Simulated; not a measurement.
# Rh6Fe6, r2SCAN: a self-consistent calculation at fixed positions

Program: an electronic-structure code (development build), plane waves with its own PAW datasets. The cell is a slab in vacuum. It was generated, and needn't be a real material.

## Input

Lengths are in Å, energies in eV and positions fractional. Keys for the starting density, mixing and convergence are left out.

```yaml
crystal:
  lattice:
    - [3.053558, 0.0, 0.0]
    - [-0.032884, 3.021394, 0.0]
    - [0.0, 0.0, 32.991023]
  atoms:
    - { symbol: Rh, position: [0.521343, 0.511548, 0.023191] }
    - { symbol: Rh, position: [0.528164, 0.44759, 0.115427] }
    - { symbol: Rh, position: [0.515678, 0.395523, 0.208813] }
    - { symbol: Rh, position: [0.548331, 0.378002, 0.299961] }
    - { symbol: Rh, position: [0.560397, 0.348549, 0.395657] }
    - { symbol: Rh, position: [0.565254, 0.314545, 0.486809] }
    - { symbol: Fe, position: [0.998911, 0.002134, 0.070284] }
    - { symbol: Fe, position: [0.027532, 0.930214, 0.163059] }
    - { symbol: Fe, position: [0.080415, 0.916384, 0.254385] }
    - { symbol: Fe, position: [0.038667, 0.889799, 0.347309] }
    - { symbol: Fe, position: [0.08043, 0.856765, 0.438187] }
    - { symbol: Fe, position: [0.074108, 0.809713, 0.534034] }
kpoints:
  mp_grid: { grid: [6, 6, 1], shift: [0.5, 0.5, 0.0] }
magnetization:
  spin_polarized: false
scf:
  occupations: { method: gaussian, width: 0.0158 }
  lower_state_search: "off"
hamiltonian:
  pseudopotentials: { kind: paw }
  xc: r2scan
basis:
  ecutwfc: 500
```

## Result

- Free energy: -65391.5499 eV per cell, -5449.2958 eV per atom (its zero depends on the PAW datasets)
- Energy extrapolated to zero smearing: -65391.5461 eV per cell
- Valence electrons: 198
- k-points at the start of the run: 18
- Spin: not polarised

Electrons near each atom are the smooth valence density's integral over a sphere (radii in Å: Rh 1.40, Fe 1.40). The spheres may overlap, only waves up to 11 Å⁻¹ are summed, and the values aren't ionic charges.

| Atom | Electrons |
|---|---|
| Rh 1 | 15.96 |
| Rh 2 | 16.24 |
| Rh 3 | 16.27 |
| Rh 4 | 16.24 |
| Rh 5 | 16.27 |
| Rh 6 | 16.16 |
| Fe 7 | 15.62 |
| Fe 8 | 15.61 |
| Fe 9 | 15.70 |
| Fe 10 | 15.56 |
| Fe 11 | 15.68 |
| Fe 12 | 15.20 |

Long-wave Fourier components of the smooth valence density, as the integral over the cell of the density times exp(-iG·r), in electrons:

| h k l | d, Å | Re | Im |
|---|---|---|---|
| 0 0 1 | 32.991 | -19.0 | -110 |
| 0 0 2 | 16.495 | 18.0 | -6.91 |
| 0 0 3 | 10.997 | -16.3 | -27.9 |
| 0 0 4 | 8.248 | 14.1 | -11.1 |
| 0 0 5 | 6.598 | -9.53 | -10.5 |
| 0 0 6 | 5.498 | 5.11 | -14.7 |
| 0 0 7 | 4.713 | -3.46 | 0.24 |
| 0 0 8 | 4.124 | 0.52 | -15.5 |
| 0 0 9 | 3.666 | 0.69 | 3.36 |
| 0 0 10 | 3.299 | -2.50 | -12.3 |
| 1 0 0 | 3.053 | 1.95 | -5.00 |
| 1 0 1 | 3.040 | -12.1 | 5.94 |
| 1 0 -1 | 3.040 | -7.78 | 5.36 |
| 0 1 0 | 3.021 | 4.31 | 1.93 |

This state isn't known to be the ground state. Spin polarisation was switched off, and a magnetic state may lie much lower.
